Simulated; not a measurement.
# O2Sm2Te, r2SCAN with spin-orbit coupling: a self-consistent calculation at fixed positions

Program: an electronic-structure code (development build), plane waves with its own PAW datasets. The cell matches entry 1522149 of the Crystallography Open Database, at 1.010 times its volume per atom.

## Input

Lengths are in Å, energies in eV and positions fractional. Keys for the starting density, mixing and convergence are left out.

```yaml
crystal:
  lattice:
    - [0.0, 4.011913, 0.0]
    - [4.011913, 0.0, 0.0]
    - [2.005956, 2.005956, -6.349042]
  atoms:
    - { symbol: O, position: [0.25, 0.75, 0.5] }
    - { symbol: O, position: [0.75, 0.25, 0.5] }
    - { symbol: Sm, position: [0.33996, 0.33996, 0.32008], spin: 5, spin_axis: [0.0, 1.0, 0.0] }
    - { symbol: Sm, position: [0.66004, 0.66004, 0.67992], spin: 5, spin_axis: [0.0, 1.0, 0.0] }
    - { symbol: Te, position: [0.0, 0.0, 0.0] }
kpoints:
  mp_grid: { grid: [5, 5, 3], shift: [0.5, 0.5, 0.5] }
magnetization:
  noncollinear: true
  spin_orbit: true
scf:
  occupations: { method: fermi_dirac }
hamiltonian:
  pseudopotentials: { kind: paw_fr }
  xc: r2scan
basis:
  ecutwfc: 500
```

## Result

- Free energy: -24611.7272 eV per cell, -4922.3454 eV per atom (its zero depends on the PAW datasets)
- Energy extrapolated to zero smearing: -24611.6861 eV per cell
- Valence electrons: 60
- k-points at the start of the run: 38
- Spin: spinor wavefunctions
- Total spin moment of the cell: about (0.0, 10.0, 0.0) μB

Electrons near each atom are the smooth valence density's integral over a sphere (radii in Å: O 0.95, Sm 1.40, Te 1.40). The spheres may overlap, only waves up to 11 Å⁻¹ are summed, and the values aren't ionic charges. The spin moments are the program's own, under a smooth weight round each atom that overlaps its neighbours', so an atom can show some of a neighbour's spin and they needn't add up to the total.

| Atom | Electrons | Spin moment (x, y, z), μB |
|---|---|---|
| O 1 | 5.75 | 0.00, 0.08, 0.00 |
| O 2 | 5.75 | 0.00, 0.08, 0.00 |
| Sm 3 | 13.69 | 0.00, 4.87, 0.00 |
| Sm 4 | 13.69 | 0.00, 4.87, 0.00 |
| Te 5 | 14.20 | 0.00, -0.09, 0.00 |

Long-wave Fourier components of the smooth valence density, as its integral over the cell times exp(-iG·r), in electrons:

| h k l | d, Å | Re | Im |
|---|---|---|---|
| 0 0 1 | 6.349 | -8.93 | 0.00 |
| 0 1 0 | 3.825 | 0.13 | 0.00 |
| 0 1 1 | 3.825 | 0.13 | 0.00 |
| 1 0 0 | 3.825 | 0.10 | 0.00 |
| 1 0 1 | 3.825 | 0.14 | 0.00 |
| 0 0 2 | 3.175 | 7.75 | 0.00 |
| 0 1 2 | 2.912 | 25.9 | 0.00 |
| 0 1 -1 | 2.912 | 25.9 | 0.00 |
| 1 0 2 | 2.912 | 25.9 | 0.00 |
| 1 0 -1 | 2.912 | 25.9 | 0.00 |
| 1 1 1 | 2.837 | 16.4 | 0.00 |
| 1 -1 0 | 2.837 | 16.4 | 0.00 |
| 1 1 0 | 2.590 | 10.0 | 0.00 |
| 1 1 2 | 2.590 | 10.0 | 0.00 |

A later search on this cell and these settings reached a lower state, so the state above isn't the ground state. An open f shell has many self-consistent states, and a run often ends in a higher one.
